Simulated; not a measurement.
# Te2Cu3O6Br2Se, a composed functional: a self-consistent calculation at fixed positions

Program: an electronic-structure code (development build), plane waves with its own PAW datasets. The cell is a crystal's, with a point defect. It was generated, and needn't be a real material.

## Input

Lengths are in Å, energies in eV and positions fractional. Keys for the starting density, mixing and convergence are left out.

```yaml
crystal:
  lattice:
    - [-8.26561, 0.222051, -0.048578]
    - [-1.292353, -3.13805, 4.473291]
    - [-1.462363, 3.249152, 4.498482]
  atoms:
    - { symbol: Te, position: [0.768513, 0.65019, 0.660278] }
    - { symbol: Te, position: [0.23483, 0.330952, 0.35193] }
    - { symbol: Cu, position: [0.643333, 0.083634, 0.082621] }
    - { symbol: Cu, position: [0.36126, 0.911702, 0.911958] }
    - { symbol: O, position: [0.63394, 0.374257, 0.779355] }
    - { symbol: O, position: [0.360159, 0.219615, 0.605387] }
    - { symbol: O, position: [0.375459, 0.586953, 0.239142] }
    - { symbol: O, position: [0.636422, 0.775617, 0.397218] }
    - { symbol: Cu, position: [0.500466, 0.50619, 0.506406] }
    - { symbol: O, position: [0.371154, 0.123984, 0.146501] }
    - { symbol: O, position: [0.615701, 0.865098, 0.870892] }
    - { symbol: Br, position: [0.860277, 0.204478, 0.233007] }
    - { symbol: Br, position: [0.135554, 0.795014, 0.777704] }
    - { symbol: Se, position: [0.148941, 0.846613, 0.300665] }
kpoints:
  mp_grid: { grid: [3, 4, 4], shift: [0.5, 0.0, 0.0] }
magnetization:
  spin_polarized: false
scf:
  occupations: { method: fermi_dirac }
  lower_state_search: "off"
hamiltonian:
  pseudopotentials: { kind: paw }
  xc: { exchange: rpbe, correlation: pbe }
basis:
  ecutwfc: 420
```

## Result

- Free energy: -48328.0777 eV per cell, -3452.0056 eV per atom (its zero depends on the PAW datasets)
- Energy extrapolated to zero smearing: -48327.9899 eV per cell
- Valence electrons: 155
- k-points at the start of the run: 26
- Spin: not polarised

Electrons near each atom are the smooth valence density's integral over a sphere (radii in Å: Te 1.40, Cu 1.40, O 0.95, Br 1.40, Se 1.40). The spheres may overlap, only waves up to 11 Å⁻¹ are summed, and the values aren't ionic charges.

| Atom | Electrons |
|---|---|
| Te 1 | 14.41 |
| Te 2 | 14.83 |
| Cu 3 | 18.75 |
| Cu 4 | 18.85 |
| O 5 | 5.73 |
| O 6 | 5.78 |
| O 7 | 5.79 |
| O 8 | 5.73 |
| Cu 9 | 19.01 |
| O 10 | 5.68 |
| O 11 | 5.63 |
| Br 12 | 6.08 |
| Br 13 | 6.12 |
| Se 14 | 14.98 |

Long-wave Fourier components of the smooth valence density, as its integral over the cell times exp(-iG·r), in electrons:

| h k l | d, Å | Re | Im |
|---|---|---|---|
| 1 0 0 | 7.909 | -44.9 | -11.7 |
| 0 0 1 | 5.223 | -5.19 | -11.7 |
| 0 1 0 | 5.182 | 10.3 | 10.7 |
| 1 0 1 | 4.844 | -23.2 | -3.22 |
| 1 1 0 | 4.609 | 2.64 | -1.31 |
| 1 1 1 | 4.502 | 11.1 | -10.7 |
| 0 1 1 | 4.494 | 31.3 | -10.8 |
| 1 -1 0 | 4.104 | 2.29 | -12.0 |
| 1 0 -1 | 3.995 | 12.2 | 12.4 |
| 2 0 0 | 3.954 | -19.2 | -11.5 |
| 2 0 1 | 3.523 | -18.6 | 6.31 |
| 2 1 1 | 3.511 | -17.4 | -5.22 |
| 1 -1 -1 | 3.499 | -71.3 | 1.72 |
| 2 1 0 | 3.354 | -4.96 | -6.70 |

This state isn't known to be the ground state.
